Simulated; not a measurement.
# Mn12Th, PBE: a self-consistent calculation at fixed positions

Program: an electronic-structure code (development build), plane waves with its own PAW datasets. The cell is disordered. It was generated, and needn't be a real material.

## Input

Lengths are in Å, energies in eV and positions fractional. Keys for the starting density, mixing and convergence are left out.

```yaml
crystal:
  lattice:
    - [6.647509, -0.295912, 0.281097]
    - [1.143215, 5.780424, -0.550767]
    - [-0.757862, 0.37238, 5.17777]
  atoms:
    - { symbol: Mn, position: [0.335212, 0.171387, 0.360131] }
    - { symbol: Mn, position: [0.793182, 0.564098, 0.849306] }
    - { symbol: Mn, position: [0.269312, 0.524165, 0.117525] }
    - { symbol: Mn, position: [0.097394, 0.706691, 0.728535] }
    - { symbol: Th, position: [0.104676, 0.188451, 0.788106] }
    - { symbol: Mn, position: [0.470186, 0.523493, 0.582086] }
    - { symbol: Mn, position: [0.74831, 0.974915, 0.951461] }
    - { symbol: Mn, position: [0.691807, 0.158574, 0.540514] }
    - { symbol: Mn, position: [0.972321, 0.752695, 0.276361] }
    - { symbol: Mn, position: [0.96622, 0.168178, 0.268943] }
    - { symbol: Mn, position: [0.623242, 0.353025, 0.131672] }
    - { symbol: Mn, position: [0.421141, 0.827471, 0.912353] }
    - { symbol: Mn, position: [0.609716, 0.796062, 0.337696] }
kpoints:
  mp_grid: { grid: [3, 3, 4], shift: [0.0, 0.5, 0.0] }
magnetization:
  spin_polarized: false
scf:
  occupations: { method: fermi_dirac }
  lower_state_search: "off"
hamiltonian:
  pseudopotentials: { kind: paw }
  xc: pbe
basis:
  ecutwfc: 420
```

## Result

- Free energy: -60008.4651 eV per cell, -4616.0358 eV per atom (its zero depends on the PAW datasets)
- Energy extrapolated to zero smearing: -60007.9938 eV per cell
- Valence electrons: 192
- k-points at the start of the run: 19
- Spin: not polarised

Electrons near each atom are the smooth valence density's integral over a sphere (radii in Å: Mn 1.40, Th 1.40). The spheres may overlap, only waves up to 11 Å⁻¹ are summed, and the values aren't ionic charges.

| Atom | Electrons |
|---|---|
| Mn 1 | 14.58 |
| Mn 2 | 14.59 |
| Mn 3 | 14.67 |
| Mn 4 | 14.61 |
| Th 5 | 8.80 |
| Mn 6 | 14.61 |
| Mn 7 | 14.78 |
| Mn 8 | 14.74 |
| Mn 9 | 14.54 |
| Mn 10 | 14.79 |
| Mn 11 | 14.61 |
| Mn 12 | 14.64 |
| Mn 13 | 14.52 |

Long-wave Fourier components of the smooth valence density, as its integral over the cell times exp(-iG·r), in electrons:

| h k l | d, Å | Re | Im |
|---|---|---|---|
| 1 0 0 | 6.556 | -10.5 | 15.3 |
| 0 1 0 | 5.851 | -3.47 | 8.96 |
| 0 0 1 | 5.213 | 7.00 | -13.7 |
| 1 1 0 | 4.708 | 11.8 | 16.2 |
| 1 0 -1 | 4.294 | 5.55 | 1.81 |
| 1 -1 0 | 4.088 | 3.94 | 9.27 |
| 0 1 -1 | 3.963 | 11.8 | 21.5 |
| 1 0 1 | 3.896 | 5.44 | 4.35 |
| 0 1 1 | 3.825 | -22.0 | 5.95 |
| 1 1 -1 | 3.682 | -9.74 | -8.96 |
| 1 1 1 | 3.332 | 5.56 | -0.35 |
| 2 0 0 | 3.278 | -0.73 | -4.63 |
| 1 -1 -1 | 3.277 | -14.9 | 24.7 |
| 1 -1 1 | 3.161 | -4.32 | -10.0 |

This state isn't known to be the ground state.
